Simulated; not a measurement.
# In2V4O8, PBE: a self-consistent calculation at fixed positions

Program: an electronic-structure code (development build), plane waves with its own PAW datasets. The cell is a known structure type with other elements put in, then strained and with its atoms displaced. It was generated, and needn't be a real material.

## Input

Lengths are in Å, energies in eV and positions fractional. Keys for the starting density, mixing and convergence are left out.

```yaml
crystal:
  lattice:
    - [0.0183, 4.232953, 4.213357]
    - [4.230861, -0.002765, 4.234423]
    - [4.217729, 4.240886, 0.010367]
  atoms:
    - { symbol: In, position: [0.007893, 0.960854, 0.991459], spin: 0.0 }
    - { symbol: In, position: [0.250778, 0.258679, 0.25881], spin: 0.0 }
    - { symbol: V, position: [0.660859, 0.578117, 0.617026], spin: 2.0 }
    - { symbol: V, position: [0.113747, 0.651185, 0.599474], spin: 2.0 }
    - { symbol: V, position: [0.641465, 0.676897, 0.080175], spin: 2.0 }
    - { symbol: V, position: [0.628514, 0.133492, 0.628818], spin: 2.0 }
    - { symbol: O, position: [0.385034, 0.400876, 0.387463], spin: 0.0 }
    - { symbol: O, position: [0.376991, 0.903727, 0.848613], spin: 0.0 }
    - { symbol: O, position: [0.40382, 0.404705, 0.860589], spin: 0.0 }
    - { symbol: O, position: [0.883849, 0.368159, 0.891375], spin: 0.0 }
    - { symbol: O, position: [0.899625, 0.386523, 0.361013], spin: 0.0 }
    - { symbol: O, position: [0.860531, 0.882402, 0.893502], spin: 0.0 }
    - { symbol: O, position: [0.406779, 0.868661, 0.37523], spin: 0.0 }
    - { symbol: O, position: [0.875779, 0.813791, 0.413896], spin: 0.0 }
kpoints:
  mp_grid: { grid: [4, 4, 4], shift: [0.5, 0.5, 0.0] }
magnetization:
  spin_polarized: true
scf:
  occupations: { method: fermi_dirac }
hamiltonian:
  pseudopotentials: { kind: paw }
  xc: pbe
basis:
  ecutwfc: 420
```

## Result

- Free energy: -27382.2369 eV per cell, -1955.8741 eV per atom (its zero depends on the PAW datasets)
- Energy extrapolated to zero smearing: -27382.1668 eV per cell
- Valence electrons: 126
- k-points at the start of the run: 32
- Spin: collinear
- Total spin moment of the cell: about 0.1 μB

Electrons near each atom are the smooth valence density's integral over a sphere (radii in Å: In 1.40, V 1.40, O 0.95). The spheres may overlap, only waves up to 11 Å⁻¹ are summed, and the values aren't ionic charges. The spin moments are the program's own, from other spheres that don't overlap.

| Atom | Electrons | Spin moment, μB |
|---|---|---|
| In 1 | 13.37 | 0.00 |
| In 2 | 12.90 | 0.00 |
| V 3 | 13.20 | -1.30 |
| V 4 | 12.80 | 1.48 |
| V 5 | 12.81 | 1.38 |
| V 6 | 12.46 | -1.64 |
| O 7 | 5.78 | 0.00 |
| O 8 | 5.82 | 0.01 |
| O 9 | 5.82 | -0.01 |
| O 10 | 5.72 | -0.01 |
| O 11 | 5.95 | -0.01 |
| O 12 | 6.16 | 0.01 |
| O 13 | 5.78 | 0.00 |
| O 14 | 5.85 | 0.03 |

Long-wave Fourier components of the smooth valence density, as its integral over the cell times exp(-iG·r), in electrons:

| h k l | d, Å | Re | Im |
|---|---|---|---|
| 0 1 0 | 4.892 | -6.34 | 9.59 |
| 1 1 1 | 4.888 | -4.95 | 1.01 |
| 0 0 1 | 4.871 | -6.01 | 7.49 |
| 1 0 0 | 4.859 | -2.87 | 8.72 |
| 1 0 1 | 4.238 | -4.90 | 0.41 |
| 1 1 0 | 4.219 | -4.22 | 2.71 |
| 0 1 1 | 4.215 | 6.43 | 4.23 |
| 0 1 -1 | 2.994 | 16.4 | 1.21 |
| 1 2 1 | 2.993 | 13.1 | -2.65 |
| 1 1 2 | 2.990 | 14.8 | 1.77 |
| 1 -1 0 | 2.987 | 13.3 | -5.80 |
| 2 1 1 | 2.986 | 14.2 | -3.56 |
| 1 0 -1 | 2.971 | 15.5 | 3.60 |
| 1 -1 1 | 2.556 | 22.9 | -9.44 |

This state isn't known to be the ground state.
